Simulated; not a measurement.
# F8Ir2Sr2, BLYP: a self-consistent calculation at fixed positions

Program: an electronic-structure code (development build), plane waves with its own PAW datasets. The cell is a known structure type with other elements put in, at an estimated volume. It was generated, and needn't be a real material.

## Input

Lengths are in Å, energies in eV and positions fractional. Keys for the starting density, mixing and convergence are left out.

```yaml
crystal:
  lattice:
    - [0.0, 5.471693, 0.0]
    - [5.471693, 0.0, 0.0]
    - [2.735846, 2.735846, -5.853847]
  atoms:
    - { symbol: F, position: [0.227, 0.322, 0.836] }
    - { symbol: F, position: [0.072, 0.187, 0.336] }
    - { symbol: F, position: [0.937, 0.842, 0.836] }
    - { symbol: F, position: [0.592, 0.477, 0.336] }
    - { symbol: F, position: [0.523, 0.928, 0.664] }
    - { symbol: F, position: [0.678, 0.063, 0.164] }
    - { symbol: F, position: [0.813, 0.408, 0.664] }
    - { symbol: F, position: [0.158, 0.773, 0.164] }
    - { symbol: Ir, position: [0.0, 0.0, 0.0] }
    - { symbol: Ir, position: [0.75, 0.25, 0.5] }
    - { symbol: Sr, position: [0.5, 0.5, 0.0] }
    - { symbol: Sr, position: [0.25, 0.75, 0.5] }
kpoints:
  mp_grid: { grid: [4, 4, 3], shift: [0.0, 0.0, 0.0] }
magnetization:
  spin_polarized: false
scf:
  occupations: { method: fermi_dirac }
  lower_state_search: "off"
hamiltonian:
  pseudopotentials: { kind: paw }
  xc: blyp
basis:
  ecutwfc: 420
```

## Result

- Free energy: -37513.7289 eV per cell, -3126.1441 eV per atom (its zero depends on the PAW datasets)
- Energy extrapolated to zero smearing: -37513.4660 eV per cell
- Valence electrons: 110
- k-points at the start of the run: 26
- Spin: not polarised

Electrons near each atom are the smooth valence density's integral over a sphere (radii in Å: F 0.96, Ir 1.40, Sr 1.40). The spheres may overlap, only waves up to 11 Å⁻¹ are summed, and the values aren't ionic charges.

| Atom | Electrons |
|---|---|
| F 1 | 6.85 |
| F 2 | 6.85 |
| F 3 | 6.85 |
| F 4 | 6.85 |
| F 5 | 6.85 |
| F 6 | 6.85 |
| F 7 | 6.85 |
| F 8 | 6.85 |
| Ir 9 | 17.34 |
| Ir 10 | 17.34 |
| Sr 11 | 8.03 |
| Sr 12 | 8.03 |

Long-wave Fourier components of the smooth valence density, as its integral over the cell times exp(-iG·r), in electrons:

| h k l | d, Å | Re | Im |
|---|---|---|---|
| 0 1 0 | 4.957 | 10.7 | -10.7 |
| 0 1 1 | 4.957 | 10.7 | 10.7 |
| 1 0 0 | 4.957 | 10.7 | 10.7 |
| 1 0 1 | 4.957 | 10.7 | -10.7 |
| 1 1 2 | 3.228 | 32.2 | 0.00 |
| 1 1 0 | 3.228 | 32.2 | 0.00 |
| 1 -1 1 | 3.228 | 32.2 | 0.00 |
| 1 -1 -1 | 3.228 | 32.2 | 0.00 |
| 0 1 2 | 3.177 | 11.8 | -11.8 |
| 0 1 -1 | 3.177 | 11.8 | 11.8 |
| 1 0 2 | 3.177 | 11.8 | 11.8 |
| 1 0 -1 | 3.177 | 11.8 | -11.8 |
| 0 0 2 | 2.927 | 7.63 | 0.00 |
| 0 2 1 | 2.736 | 0.71 | 0.00 |

This state isn't known to be the ground state.
